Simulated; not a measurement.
# LaO2, r2SCAN: a self-consistent calculation at fixed positions

Program: an electronic-structure code (development build), plane waves with its own PAW datasets. The cell is a known structure type with other elements put in, then strained and with its atoms displaced. It was generated, and needn't be a real material.

## Input

Lengths are in Å, energies in eV and positions fractional. Keys for the starting density, mixing and convergence are left out.

```yaml
crystal:
  lattice:
    - [0.024982, 2.79243, 2.652834]
    - [2.729639, -0.012201, 2.690017]
    - [2.678815, 2.778788, 0.038623]
  atoms:
    - { symbol: La, position: [0.995478, 0.013348, 0.033008] }
    - { symbol: O, position: [0.270615, 0.253788, 0.283847] }
    - { symbol: O, position: [0.750988, 0.676199, 0.756828] }
kpoints:
  mp_grid: { grid: [6, 6, 6], shift: [0.5, 0.5, 0.5] }
magnetization:
  spin_polarized: false
scf:
  occupations: { method: gaussian, width: 0.1525 }
  lower_state_search: "off"
hamiltonian:
  pseudopotentials: { kind: paw }
  xc: r2scan
basis:
  ecutwfc: 500
```

## Result

- Free energy: -7403.8658 eV per cell, -2467.9553 eV per atom (its zero depends on the PAW datasets)
- Energy extrapolated to zero smearing: -7403.8405 eV per cell
- Valence electrons: 23
- k-points at the start of the run: 108
- Spin: not polarised

Electrons near each atom are the smooth valence density's integral over a sphere (radii in Å: La 1.40, O 0.95). The spheres may overlap, only waves up to 11 Å⁻¹ are summed, and the values aren't ionic charges.

| Atom | Electrons |
|---|---|
| La 1 | 8.59 |
| O 2 | 5.70 |
| O 3 | 5.72 |

Long-wave Fourier components of the smooth valence density, as its integral over the cell times exp(-iG·r), in electrons:

| h k l | d, Å | Re | Im |
|---|---|---|---|
| 0 1 0 | 3.169 | 2.28 | -0.85 |
| 1 1 1 | 3.150 | 7.87 | -1.06 |
| 1 0 0 | 3.109 | 3.80 | 0.14 |
| 0 0 1 | 3.088 | 3.45 | -0.80 |
| 1 0 1 | 2.792 | -4.84 | 1.02 |
| 0 1 1 | 2.691 | -4.71 | -1.69 |
| 1 1 0 | 2.651 | -4.60 | -1.38 |
| 1 -1 0 | 1.947 | 6.79 | -1.51 |
| 1 1 2 | 1.928 | 6.12 | -1.08 |
| 2 1 1 | 1.923 | 6.28 | -0.51 |
| 0 1 -1 | 1.922 | 6.57 | 2.11 |
| 1 2 1 | 1.916 | 5.56 | 0.71 |
| 1 0 -1 | 1.862 | 6.48 | 0.56 |
| 1 -1 1 | 1.678 | 0.95 | -0.22 |

This state isn't known to be the ground state.
